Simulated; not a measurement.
# O4H8, a composed functional: a self-consistent calculation at fixed positions

Program: an electronic-structure code (development build), plane waves with its own PAW datasets. The cell matches entry 1566661 of the Crystallography Open Database, at 1.036 times its volume per atom. It carries a charge of -1 e.

## Input

Lengths are in Å, energies in eV and positions fractional. Keys for the starting density, mixing and convergence are left out.

```yaml
crystal:
  lattice:
    - [0.0, 4.502352, 0.0]
    - [4.502352, 0.0, 0.0]
    - [2.251176, 2.251176, -3.244733]
  atoms:
    - { symbol: O, position: [0.3606, 0.1106, 0.7788] }
    - { symbol: O, position: [0.1106, 0.3606, 0.2788] }
    - { symbol: O, position: [0.6394, 0.8894, 0.2212] }
    - { symbol: O, position: [0.8894, 0.6394, 0.7212] }
    - { symbol: H, position: [0.6267, 0.2011, 0.5978] }
    - { symbol: H, position: [0.2011, 0.2755, 0.0978] }
    - { symbol: H, position: [0.2755, 0.2011, 0.5978] }
    - { symbol: H, position: [0.2011, 0.6267, 0.0978] }
    - { symbol: H, position: [0.3733, 0.7989, 0.4022] }
    - { symbol: H, position: [0.7989, 0.3733, 0.9022] }
    - { symbol: H, position: [0.7245, 0.7989, 0.4022] }
    - { symbol: H, position: [0.7989, 0.7245, 0.9022] }
kpoints:
  mp_grid: { grid: [5, 5, 6], shift: [0.5, 0.5, 0.5] }
magnetization:
  spin_polarized: false
scf:
  occupations: { method: fermi_dirac, width: 0.0131 }
  lower_state_search: "off"
hamiltonian:
  pseudopotentials: { kind: paw }
  xc: { exchange: r2scan, correlation: pbe }
total_charge: -1
basis:
  ecutwfc: 500
```

## Result

- Free energy: -2395.3566 eV per cell, -199.6131 eV per atom (its zero depends on the PAW datasets)
- Energy extrapolated to zero smearing: -2395.3562 eV per cell
- Valence electrons: 33
- k-points at the start of the run: 45
- Spin: not polarised

Electrons near each atom are the smooth valence density's integral over a sphere (radii in Å: O 0.95, H 0.66). The spheres may overlap, only waves up to 11 Å⁻¹ are summed, and the values aren't ionic charges.

| Atom | Electrons |
|---|---|
| O 1 | 6.09 |
| O 2 | 6.09 |
| O 3 | 6.09 |
| O 4 | 6.09 |
| H 5 | 1.04 |
| H 6 | 1.04 |
| H 7 | 1.04 |
| H 8 | 1.04 |
| H 9 | 1.04 |
| H 10 | 1.04 |
| H 11 | 1.04 |
| H 12 | 1.04 |

Long-wave Fourier components of the smooth valence density, as the integral over the cell of the density times exp(-iG·r), in electrons:

| h k l | d, Å | Re | Im |
|---|---|---|---|
| 0 1 0 | 3.699 | 0.91 | 0.00 |
| 0 1 1 | 3.699 | 0.91 | 0.00 |
| 1 0 0 | 3.699 | 0.91 | 0.00 |
| 1 0 1 | 3.699 | -0.91 | 0.00 |
| 1 1 0 | 2.272 | -15.0 | 0.00 |
| 1 1 2 | 2.272 | 15.0 | 0.00 |
| 1 -1 1 | 2.272 | 15.0 | 0.00 |
| 1 -1 -1 | 2.272 | -15.0 | 0.00 |
| 0 2 1 | 2.251 | 14.9 | 0.00 |
| 2 0 1 | 2.251 | -14.9 | 0.00 |
| 0 1 2 | 1.950 | 0.84 | 0.00 |
| 0 1 -1 | 1.950 | 0.84 | 0.00 |
| 1 0 2 | 1.950 | 0.84 | 0.00 |
| 1 0 -1 | 1.950 | -0.84 | 0.00 |

This state isn't known to be the ground state.
